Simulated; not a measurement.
# Cu2S2Fe2O2, PBE: a self-consistent calculation at fixed positions

Program: an electronic-structure code (development build), plane waves with its own PAW datasets. The cell is strained, with displaced atoms. It was generated, and needn't be a real material.

## Input

Lengths are in Å, energies in eV and positions fractional. Keys for the starting density, mixing and convergence are left out.

```yaml
crystal:
  lattice:
    - [3.815566, -0.063618, -0.014583]
    - [-0.063618, 3.798606, -0.038611]
    - [-0.032986, -0.087336, 8.793488]
  atoms:
    - { symbol: Cu, position: [0.741051, 0.219874, 0.503279] }
    - { symbol: Cu, position: [0.234656, 0.762777, 0.502494] }
    - { symbol: S, position: [0.250017, 0.2374, 0.354434] }
    - { symbol: S, position: [0.779497, 0.729901, 0.657771] }
    - { symbol: Fe, position: [0.232736, 0.744715, 0.001751] }
    - { symbol: Fe, position: [0.767546, 0.248152, 0.007342] }
    - { symbol: O, position: [0.257787, 0.243194, 0.925424] }
    - { symbol: O, position: [0.736404, 0.740984, 0.071048] }
kpoints:
  mp_grid: { grid: [5, 5, 2], shift: [0.0, 0.0, 0.0] }
magnetization:
  spin_polarized: false
scf:
  occupations: { method: fermi_dirac }
  lower_state_search: "off"
hamiltonian:
  pseudopotentials: { kind: paw }
  xc: pbe
basis:
  ecutwfc: 420
```

## Result

- Free energy: -25146.5496 eV per cell, -3143.3187 eV per atom (its zero depends on the PAW datasets)
- Energy extrapolated to zero smearing: -25146.3324 eV per cell
- Valence electrons: 94
- k-points at the start of the run: 26
- Spin: not polarised

Electrons near each atom are the smooth valence density's integral over a sphere (radii in Å: Cu 1.40, S 1.32, Fe 1.40, O 0.95). The spheres may overlap, only waves up to 11 Å⁻¹ are summed, and the values aren't ionic charges.

| Atom | Electrons |
|---|---|
| Cu 1 | 18.81 |
| Cu 2 | 18.86 |
| S 3 | 5.36 |
| S 4 | 5.33 |
| Fe 5 | 15.82 |
| Fe 6 | 15.83 |
| O 7 | 5.58 |
| O 8 | 5.62 |

Long-wave Fourier components of the smooth valence density, as its integral over the cell times exp(-iG·r), in electrons:

| h k l | d, Å | Re | Im |
|---|---|---|---|
| 0 0 1 | 8.792 | -2.11 | 0.16 |
| 0 0 2 | 4.396 | 63.2 | -2.36 |
| 1 0 0 | 3.814 | 3.44 | -0.03 |
| 0 1 0 | 3.796 | 3.75 | 0.21 |
| 0 1 -1 | 3.511 | -3.07 | 0.30 |
| 1 0 -1 | 3.509 | 1.81 | -0.29 |
| 1 0 1 | 3.489 | 0.56 | 0.70 |
| 0 1 1 | 3.460 | -5.69 | -0.22 |
| 0 0 3 | 2.931 | -0.07 | -0.84 |
| 0 1 -2 | 2.902 | -6.87 | -0.59 |
| 1 0 -2 | 2.892 | -9.74 | 0.26 |
| 1 0 2 | 2.869 | 14.6 | -0.63 |
| 0 1 2 | 2.845 | 13.8 | 0.70 |
| 1 -1 0 | 2.737 | -36.4 | -1.22 |

This state isn't known to be the ground state.
